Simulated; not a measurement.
# MoC, PBE: a self-consistent calculation at fixed positions

Program: an electronic-structure code (development build), plane waves with its own PAW datasets. The system is an isolated atom, molecule or cluster in a periodic box.

## Input

Lengths are in Å, energies in eV and positions fractional. Keys for the starting density, mixing and convergence are left out.

```yaml
crystal:
  lattice:
    - [7.216314, 0.0, 0.0]
    - [0.0, 7.828822, 0.0]
    - [0.0, 0.0, 10.989272]
  atoms:
    - { symbol: Mo, position: [0.044237, 0.644045, 0.510417] }
    - { symbol: C, position: [0.225409, 0.597274, 0.249206] }
kpoints:
  mp_grid: { grid: [1, 1, 1], shift: [0.0, 0.0, 0.0] }
magnetization:
  spin_polarized: false
scf:
  occupations: { method: fermi_dirac }
  lower_state_search: "off"
hamiltonian:
  pseudopotentials: { kind: paw }
  xc: pbe
basis:
  ecutwfc: 420
```

## Result

- Free energy: -5190.1620 eV per cell, -2595.0810 eV per atom (its zero depends on the PAW datasets)
- Energy extrapolated to zero smearing: -5189.8295 eV per cell
- Valence electrons: 18
- k-points at the start of the run: 1
- Spin: not polarised

Electrons near each atom are the smooth valence density's integral over a sphere (radii in Å: Mo 1.40, C 1.06). The spheres may overlap, only waves up to 11 Å⁻¹ are summed, and the values aren't ionic charges.

| Atom | Electrons |
|---|---|
| Mo 1 | 12.05 |
| C 2 | 2.88 |

Long-wave Fourier components of the smooth valence density, as its integral over the cell times exp(-iG·r), in electrons:

| h k l | d, Å | Re | Im |
|---|---|---|---|
| 0 0 1 | 10.989 | -13.1 | -3.15 |
| 0 1 0 | 7.829 | -10.8 | 11.9 |
| 1 0 0 | 7.216 | 12.3 | -7.05 |
| 0 1 1 | 6.376 | 8.80 | -6.85 |
| 0 1 -1 | 6.376 | 5.85 | -11.8 |
| 1 0 1 | 6.032 | -14.4 | 3.37 |
| 1 0 -1 | 6.032 | -7.93 | 3.12 |
| 0 0 2 | 5.495 | 7.91 | -1.35 |
| 1 1 0 | 5.306 | -2.72 | 13.3 |
| 1 -1 0 | 5.306 | -11.4 | -4.11 |
| 1 1 1 | 4.778 | 6.24 | -11.5 |
| 1 1 -1 | 4.778 | 1.78 | -8.24 |
| 1 -1 1 | 4.778 | 11.3 | 7.88 |
| 1 -1 -1 | 4.778 | 6.02 | 4.54 |

This state isn't known to be the ground state.
